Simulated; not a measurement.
# S8Lu4Cd2, PBE: a self-consistent calculation at fixed positions

Program: an electronic-structure code (development build), plane waves with its own PAW datasets. The cell is strained, with displaced atoms. It was generated, and needn't be a real material.

## Input

Lengths are in Å, energies in eV and positions fractional. Keys for the starting density, mixing and convergence are left out.

```yaml
crystal:
  lattice:
    - [0.072442, 5.482513, 5.567393]
    - [5.519074, 0.009784, 5.630051]
    - [5.406436, 5.432532, 0.122423]
  atoms:
    - { symbol: S, position: [0.369448, 0.371963, 0.370189] }
    - { symbol: S, position: [0.379393, 0.859819, 0.872287] }
    - { symbol: S, position: [0.38131, 0.37528, 0.862784] }
    - { symbol: S, position: [0.862589, 0.384486, 0.870867] }
    - { symbol: S, position: [0.860095, 0.396253, 0.358012] }
    - { symbol: S, position: [0.870024, 0.876721, 0.870855] }
    - { symbol: S, position: [0.377055, 0.871121, 0.377894] }
    - { symbol: S, position: [0.87709, 0.877116, 0.376859] }
    - { symbol: Lu, position: [0.627568, 0.629583, 0.61263] }
    - { symbol: Lu, position: [0.126006, 0.619886, 0.62731] }
    - { symbol: Lu, position: [0.606155, 0.634827, 0.139323] }
    - { symbol: Lu, position: [0.6362, 0.123539, 0.630611] }
    - { symbol: Cd, position: [0.989047, 0.988132, 0.012927] }
    - { symbol: Cd, position: [0.256417, 0.24124, 0.257737] }
kpoints:
  mp_grid: { grid: [3, 3, 3], shift: [0.5, 0.5, 0.5] }
magnetization:
  spin_polarized: false
scf:
  occupations: { method: fermi_dirac }
  lower_state_search: "off"
hamiltonian:
  pseudopotentials: { kind: paw }
  xc: pbe
basis:
  ecutwfc: 420
```

## Result

- Free energy: -82676.5900 eV per cell, -5905.4707 eV per atom (its zero depends on the PAW datasets)
- Energy extrapolated to zero smearing: -82676.5897 eV per cell
- Valence electrons: 188
- k-points at the start of the run: 14
- Spin: not polarised

Electrons near each atom are the smooth valence density's integral over a sphere (radii in Å: S 1.32, Lu 1.40, Cd 1.40). The spheres may overlap, only waves up to 11 Å⁻¹ are summed, and the values aren't ionic charges.

| Atom | Electrons |
|---|---|
| S 1 | 5.47 |
| S 2 | 5.43 |
| S 3 | 5.46 |
| S 4 | 5.40 |
| S 5 | 5.47 |
| S 6 | 5.49 |
| S 7 | 5.52 |
| S 8 | 5.53 |
| Lu 9 | 22.86 |
| Lu 10 | 22.81 |
| Lu 11 | 22.87 |
| Lu 12 | 22.82 |
| Cd 13 | 18.98 |
| Cd 14 | 18.98 |

Long-wave Fourier components of the smooth valence density, as its integral over the cell times exp(-iG·r), in electrons:

| h k l | d, Å | Re | Im |
|---|---|---|---|
| 1 1 1 | 6.395 | -15.3 | -10.1 |
| 0 1 0 | 6.381 | -12.7 | 17.1 |
| 1 0 0 | 6.285 | -15.8 | 15.0 |
| 0 0 1 | 6.208 | -16.6 | 10.6 |
| 1 1 0 | 5.535 | 1.10 | 2.18 |
| 1 0 1 | 5.452 | -1.01 | 1.52 |
| 0 1 1 | 5.424 | 4.69 | -0.47 |
| 1 2 1 | 3.941 | 30.7 | 2.88 |
| 2 1 1 | 3.906 | 30.4 | -2.58 |
| 0 1 -1 | 3.863 | 30.2 | 1.09 |
| 1 -1 0 | 3.860 | 30.6 | 3.77 |
| 1 1 2 | 3.831 | 30.6 | -3.67 |
| 1 0 -1 | 3.810 | 30.7 | -3.33 |
| 2 2 1 | 3.366 | 37.8 | -39.4 |

This state isn't known to be the ground state.
